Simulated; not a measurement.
# NiO3Eu2, PBE +U with spin-orbit coupling: a self-consistent calculation at fixed positions

Program: an electronic-structure code (development build), plane waves with its own PAW datasets. The cell is a known structure type with other elements put in, then strained and with its atoms displaced. It was generated, and needn't be a real material.

## Input

Lengths are in Å, energies in eV and positions fractional. Keys for the starting density, mixing and convergence are left out.

```yaml
crystal:
  lattice:
    - [2.342947, 2.257853, -0.012214]
    - [2.442841, -2.363789, 0.029315]
    - [1.482115, 0.064151, -11.237084]
  atoms:
    - { symbol: Ni, position: [0.712289, 0.719541, 0.493825], spin: 2, spin_axis: [0.13076, 0.00566, -0.9914] }
    - { symbol: O, position: [0.1836, 0.180744, 0.50328] }
    - { symbol: O, position: [0.831067, 0.82561, 0.322973] }
    - { symbol: Eu, position: [0.314264, 0.319795, 0.273321], spin: -7, spin_axis: [0.13076, 0.00566, -0.9914] }
    - { symbol: Eu, position: [0.179381, 0.187038, 0.718962], spin: 7, spin_axis: [0.13076, 0.00566, -0.9914] }
    - { symbol: O, position: [0.722851, 0.717183, 0.660715] }
kpoints:
  mp_grid: { grid: [6, 5, 2], shift: [0.0, 0.0, 0.0] }
magnetization:
  noncollinear: true
  spin_orbit: true
scf:
  occupations: { method: fermi_dirac }
hamiltonian:
  pseudopotentials: { kind: paw_fr }
  xc: pbe
  hubbard:
    projectors: all-electron-ortho-atomic
    sites:
      - { species: Eu, l: f, u_eff: 3.63 }
      - { species: Ni, l: d, u_eff: 5.63 }
basis:
  ecutwfc: 420
```

## Result

- Free energy: -25094.6497 eV per cell, -4182.4416 eV per atom (its zero depends on the PAW datasets)
- Energy extrapolated to zero smearing: -25094.5956 eV per cell
- Valence electrons: 70
- k-points at the start of the run: 60
- Spin: spinor wavefunctions
- Total spin moment of the cell: about (1.2, -0.2, -1.7) μB

Electrons near each atom are the smooth valence density's integral over a sphere (radii in Å: Ni 1.38, O 0.95, Eu 1.40). The spheres may overlap, only waves up to 11 Å⁻¹ are summed, and the values aren't ionic charges. The spin moments are the program's own, under a smooth weight round each atom that overlaps its neighbours', so an atom can show some of a neighbour's spin and they needn't add up to the total.

| Atom | Electrons | Spin moment (x, y, z), μB |
|---|---|---|
| Ni 1 | 17.47 | -0.51, 0.22, -1.58 |
| O 2 | 5.57 | -0.07, 0.03, -0.22 |
| O 3 | 5.72 | -0.02, 0.01, 0.01 |
| Eu 4 | 14.94 | 0.34, -0.12, 6.34 |
| Eu 5 | 14.92 | 1.33, -0.28, -6.19 |
| O 6 | 5.72 | -0.02, 0.01, -0.15 |

Eigenvalues of the Hubbard occupation matrices (spin and orbital together):

- Ni 1 3d: 0.10 0.19 0.99 0.99 0.99 0.99 1.00 1.00 1.00 1.00
- Eu 4 4f: 0.00 0.00 0.00 0.00 0.00 0.01 0.01 0.81 0.99 0.99 0.99 0.99 0.99 0.99
- Eu 5 4f: 0.00 0.00 0.00 0.00 0.00 0.01 0.01 0.78 0.99 0.99 0.99 0.99 0.99 0.99

Long-wave Fourier components of the smooth valence density, as its integral over the cell times exp(-iG·r), in electrons:

| h k l | d, Å | Re | Im |
|---|---|---|---|
| 0 0 1 | 11.241 | -34.8 | -0.99 |
| 0 0 2 | 5.620 | -10.3 | -0.86 |
| 0 0 3 | 3.747 | 1.91 | 1.02 |
| 0 1 0 | 3.387 | 0.17 | -1.06 |
| 0 1 1 | 3.315 | 0.62 | -4.72 |
| 1 0 0 | 3.236 | 0.55 | -0.94 |
| 1 0 1 | 3.195 | 0.60 | -4.47 |
| 0 1 -1 | 3.175 | -0.51 | -15.9 |
| 1 0 -1 | 3.030 | 0.36 | -15.5 |
| 0 1 2 | 3.007 | -2.24 | 21.0 |
| 1 0 2 | 2.933 | -3.52 | 20.4 |
| 0 0 4 | 2.810 | 27.9 | 2.28 |
| 0 1 -2 | 2.805 | 0.19 | 20.8 |
| 1 0 -2 | 2.691 | -1.43 | 20.1 |

This state isn't known to be the ground state.
